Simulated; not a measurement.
# Ca4Se4, PBE: a self-consistent calculation at fixed positions

Program: an electronic-structure code (development build), plane waves with its own PAW datasets. The cell is strained, with displaced atoms. It was generated, and needn't be a real material.

## Input

Lengths are in Å, energies in eV and positions fractional. Keys for the starting density, mixing and convergence are left out.

```yaml
crystal:
  lattice:
    - [-3.03422, 5.976625, 2.919921]
    - [3.041189, -3.008349, 5.886884]
    - [2.932248, 2.929743, 0.015168]
  atoms:
    - { symbol: Ca, position: [0.988594, 0.993814, 0.997915] }
    - { symbol: Ca, position: [0.993704, 0.486958, 0.510082] }
    - { symbol: Ca, position: [0.492516, 0.737419, 0.772079] }
    - { symbol: Ca, position: [0.501562, 0.227337, 0.266049] }
    - { symbol: Se, position: [0.263554, 0.391529, 0.877374] }
    - { symbol: Se, position: [0.231646, 0.856489, 0.396352] }
    - { symbol: Se, position: [0.75926, 0.130801, 0.581261] }
    - { symbol: Se, position: [0.746995, 0.622374, 0.151742] }
kpoints:
  mp_grid: { grid: [3, 3, 5], shift: [0.0, 0.0, 0.0] }
magnetization:
  spin_polarized: false
scf:
  occupations: { method: fermi_dirac }
  lower_state_search: "off"
hamiltonian:
  pseudopotentials: { kind: paw }
  xc: pbe
basis:
  ecutwfc: 420
```

## Result

- Free energy: -29159.6103 eV per cell, -3644.9513 eV per atom (its zero depends on the PAW datasets)
- Energy extrapolated to zero smearing: -29159.6103 eV per cell
- Valence electrons: 104
- k-points at the start of the run: 23
- Spin: not polarised

Electrons near each atom are the smooth valence density's integral over a sphere (radii in Å: Ca 1.40, Se 1.40). The spheres may overlap, only waves up to 11 Å⁻¹ are summed, and the values aren't ionic charges.

| Atom | Electrons |
|---|---|
| Ca 1 | 8.44 |
| Ca 2 | 8.47 |
| Ca 3 | 8.48 |
| Ca 4 | 8.43 |
| Se 5 | 15.14 |
| Se 6 | 15.13 |
| Se 7 | 15.19 |
| Se 8 | 15.13 |

Long-wave Fourier components of the smooth valence density, as its integral over the cell times exp(-iG·r), in electrons:

| h k l | d, Å | Re | Im |
|---|---|---|---|
| 0 1 0 | 7.132 | -2.38 | 1.47 |
| 1 0 0 | 6.867 | 1.02 | 0.73 |
| 1 -1 0 | 5.525 | -0.88 | 1.12 |
| 1 1 0 | 4.519 | 5.05 | 2.69 |
| 1 0 1 | 3.972 | 2.74 | -3.17 |
| 0 0 1 | 3.964 | -4.51 | -2.54 |
| 0 2 0 | 3.566 | -0.54 | -1.81 |
| 0 1 1 | 3.563 | -2.70 | 0.18 |
| 1 -1 1 | 3.547 | 2.90 | 2.73 |
| 1 -2 0 | 3.458 | -23.0 | -3.42 |
| 2 0 0 | 3.434 | -22.3 | 2.09 |
| 1 1 1 | 3.398 | -22.1 | 1.94 |
| 0 1 -1 | 3.374 | -21.8 | 3.47 |
| 2 -1 0 | 3.366 | -1.24 | -0.11 |

This state isn't known to be the ground state.
